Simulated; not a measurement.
# SmCs2Br6, PBE: a self-consistent calculation at fixed positions

Program: an electronic-structure code (development build), plane waves with its own PAW datasets. The cell is a known structure type with other elements put in, then strained and with its atoms displaced. It was generated, and needn't be a real material.

## Input

Lengths are in Å, energies in eV and positions fractional. Keys for the starting density, mixing and convergence are left out.

```yaml
crystal:
  lattice:
    - [0.050778, 5.361794, 5.345283]
    - [5.306142, -0.045045, 5.441106]
    - [5.263301, 5.414776, -0.002204]
  atoms:
    - { symbol: Sm, position: [0.002168, 0.995626, 0.990898] }
    - { symbol: Cs, position: [0.281041, 0.227647, 0.254661] }
    - { symbol: Cs, position: [0.723689, 0.767001, 0.786596] }
    - { symbol: Br, position: [0.757232, 0.225587, 0.236631] }
    - { symbol: Br, position: [0.217116, 0.767945, 0.246299] }
    - { symbol: Br, position: [0.227835, 0.737594, 0.790433] }
    - { symbol: Br, position: [0.793237, 0.214021, 0.758221] }
    - { symbol: Br, position: [0.248735, 0.226848, 0.773078] }
    - { symbol: Br, position: [0.767543, 0.783041, 0.194595] }
kpoints:
  mp_grid: { grid: [3, 3, 3], shift: [0.5, 0.0, 0.0] }
magnetization:
  spin_polarized: false
scf:
  occupations: { method: fermi_dirac }
  lower_state_search: "off"
hamiltonian:
  pseudopotentials: { kind: paw }
  xc: pbe
basis:
  ecutwfc: 420
```

## Result

- Free energy: -36292.7038 eV per cell, -4032.5226 eV per atom (its zero depends on the PAW datasets)
- Energy extrapolated to zero smearing: -36292.3873 eV per cell
- Valence electrons: 76
- k-points at the start of the run: 14
- Spin: not polarised

Electrons near each atom are the smooth valence density's integral over a sphere (radii in Å: Sm 1.40, Cs 1.40, Br 1.40). The spheres may overlap, only waves up to 11 Å⁻¹ are summed, and the values aren't ionic charges.

| Atom | Electrons |
|---|---|
| Sm 1 | 14.41 |
| Cs 2 | 6.69 |
| Cs 3 | 6.70 |
| Br 4 | 6.18 |
| Br 5 | 6.16 |
| Br 6 | 6.23 |
| Br 7 | 6.26 |
| Br 8 | 6.15 |
| Br 9 | 6.26 |

Long-wave Fourier components of the smooth valence density, as its integral over the cell times exp(-iG·r), in electrons:

| h k l | d, Å | Re | Im |
|---|---|---|---|
| 0 1 0 | 6.252 | 19.5 | 0.49 |
| 0 0 1 | 6.184 | 19.8 | 0.69 |
| 1 1 1 | 6.184 | 15.2 | 1.06 |
| 1 0 0 | 6.105 | 15.4 | -0.26 |
| 1 0 1 | 5.410 | 11.7 | 2.94 |
| 1 1 0 | 5.393 | 11.5 | 3.02 |
| 0 1 1 | 5.259 | 11.7 | 3.27 |
| 0 1 -1 | 3.855 | 12.0 | 3.04 |
| 1 2 1 | 3.799 | 11.3 | -0.82 |
| 2 1 1 | 3.785 | 11.3 | 0.82 |
| 1 1 2 | 3.774 | 10.7 | 0.19 |
| 1 -1 0 | 3.768 | 11.4 | 0.36 |
| 1 0 -1 | 3.732 | 11.2 | 0.21 |
| 1 2 0 | 3.277 | 6.77 | 0.75 |

This state isn't known to be the ground state.
